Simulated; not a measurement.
# LaRu2SiSb, PBE: a self-consistent calculation at fixed positions

Program: an electronic-structure code (development build), plane waves with its own PAW datasets. The cell is a crystal's, with a point defect. It was generated, and needn't be a real material.

## Input

Lengths are in Å, energies in eV and positions fractional. Keys for the starting density, mixing and convergence are left out.

```yaml
crystal:
  lattice:
    - [0.00106, 4.588636, 0.026786]
    - [4.406739, 0.00106, -0.001128]
    - [2.20523, 2.263264, -5.230667]
  atoms:
    - { symbol: La, position: [0.013376, 0.995028, 0.970158] }
    - { symbol: Ru, position: [0.76376, 0.253069, 0.488655] }
    - { symbol: Ru, position: [0.249696, 0.770451, 0.500928] }
    - { symbol: Si, position: [0.370044, 0.366533, 0.263611] }
    - { symbol: Sb, position: [0.618461, 0.637626, 0.741852] }
kpoints:
  mp_grid: { grid: [4, 5, 4], shift: [0.0, 0.0, 0.0] }
magnetization:
  spin_polarized: false
scf:
  occupations: { method: fermi_dirac }
  lower_state_search: "off"
hamiltonian:
  pseudopotentials: { kind: paw }
  xc: pbe
basis:
  ecutwfc: 420
```

## Result

- Free energy: -25130.6100 eV per cell, -5026.1220 eV per atom (its zero depends on the PAW datasets)
- Energy extrapolated to zero smearing: -25130.5761 eV per cell
- Valence electrons: 62
- k-points at the start of the run: 42
- Spin: not polarised

Electrons near each atom are the smooth valence density's integral over a sphere (radii in Å: La 1.40, Ru 1.40, Si 1.40, Sb 1.40). The spheres may overlap, only waves up to 11 Å⁻¹ are summed, and the values aren't ionic charges.

| Atom | Electrons |
|---|---|
| La 1 | 8.15 |
| Ru 2 | 15.14 |
| Ru 3 | 15.15 |
| Si 4 | 3.42 |
| Sb 5 | 13.46 |

Long-wave Fourier components of the smooth valence density, as its integral over the cell times exp(-iG·r), in electrons:

| h k l | d, Å | Re | Im |
|---|---|---|---|
| 0 0 1 | 5.243 | -20.4 | 10.1 |
| 1 0 0 | 4.222 | -2.29 | 5.43 |
| 1 0 1 | 4.185 | -2.42 | -6.33 |
| 0 1 1 | 4.063 | -5.67 | -4.61 |
| 0 1 0 | 4.062 | -1.05 | 6.92 |
| 1 1 1 | 3.179 | -5.46 | 2.44 |
| 1 -1 0 | 3.178 | -5.51 | -0.06 |
| 1 0 -1 | 2.797 | 8.50 | 4.51 |
| 1 0 2 | 2.765 | 9.94 | -3.51 |
| 0 1 2 | 2.739 | 11.9 | -3.90 |
| 0 1 -1 | 2.738 | 10.1 | 4.05 |
| 1 1 0 | 2.728 | 20.4 | -9.62 |
| 1 -1 -1 | 2.728 | 21.1 | -8.37 |
| 1 1 2 | 2.709 | 19.8 | 7.48 |

This state isn't known to be the ground state.
